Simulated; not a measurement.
# Br, r2SCAN: a self-consistent calculation at fixed positions

Program: an electronic-structure code (development build), plane waves with its own PAW datasets. The system is an isolated atom, molecule or cluster in a periodic box.

## Input

Lengths are in Å, energies in eV and positions fractional. Keys for the starting density, mixing and convergence are left out.

```yaml
crystal:
  lattice:
    - [9.733495, 0.0, 0.0]
    - [0.0, 9.766485, 0.0]
    - [0.0, 0.0, 9.610846]
  atoms:
    - { symbol: Br, position: [0.5, 0.5, 0.5], spin: 1.0 }
kpoints:
  mp_grid: { grid: [1, 1, 1], shift: [0.0, 0.0, 0.0] }
magnetization:
  spin_polarized: true
scf:
  occupations: { method: fermi_dirac }
hamiltonian:
  pseudopotentials: { kind: paw }
  xc: r2scan
basis:
  ecutwfc: 500
```

## Result

- Free energy: -2791.5307 eV per cell, -2791.5307 eV per atom (its zero depends on the PAW datasets)
- Energy extrapolated to zero smearing: -2791.5226 eV per cell
- Valence electrons: 7
- k-points at the start of the run: 1 (the crystal's symmetry wasn't imposed)
- Spin: collinear
- Total spin moment of the cell: about 1.0 μB

Electrons near each atom are the smooth valence density's integral over a sphere (radii in Å: Br 1.40). The spheres may overlap, only waves up to 11 Å⁻¹ are summed, and the values aren't ionic charges. The spin moments are the program's own, from other spheres that don't overlap.

| Atom | Electrons | Spin moment, μB |
|---|---|---|
| Br 1 | 5.72 | 1.00 |

Long-wave Fourier components of the smooth valence density, as its integral over the cell times exp(-iG·r), in electrons:

| h k l | d, Å | Re | Im |
|---|---|---|---|
| 0 1 0 | 9.767 | -6.37 | 0.00 |
| 1 0 0 | 9.733 | -6.42 | 0.00 |
| 0 0 1 | 9.611 | -6.41 | 0.00 |
| 1 1 0 | 6.894 | 5.85 | 0.00 |
| 1 -1 0 | 6.894 | 5.85 | 0.00 |
| 0 1 1 | 6.850 | 5.84 | 0.00 |
| 0 1 -1 | 6.850 | 5.84 | 0.00 |
| 1 0 1 | 6.839 | 5.97 | 0.00 |
| 1 0 -1 | 6.839 | 5.78 | 0.00 |
| 1 1 1 | 5.602 | -5.44 | 0.00 |
| 1 1 -1 | 5.602 | -5.27 | 0.00 |
| 1 -1 1 | 5.602 | -5.44 | 0.00 |
| 1 -1 -1 | 5.602 | -5.27 | 0.00 |
| 0 2 0 | 4.883 | 4.82 | 0.00 |

This state isn't known to be the ground state.
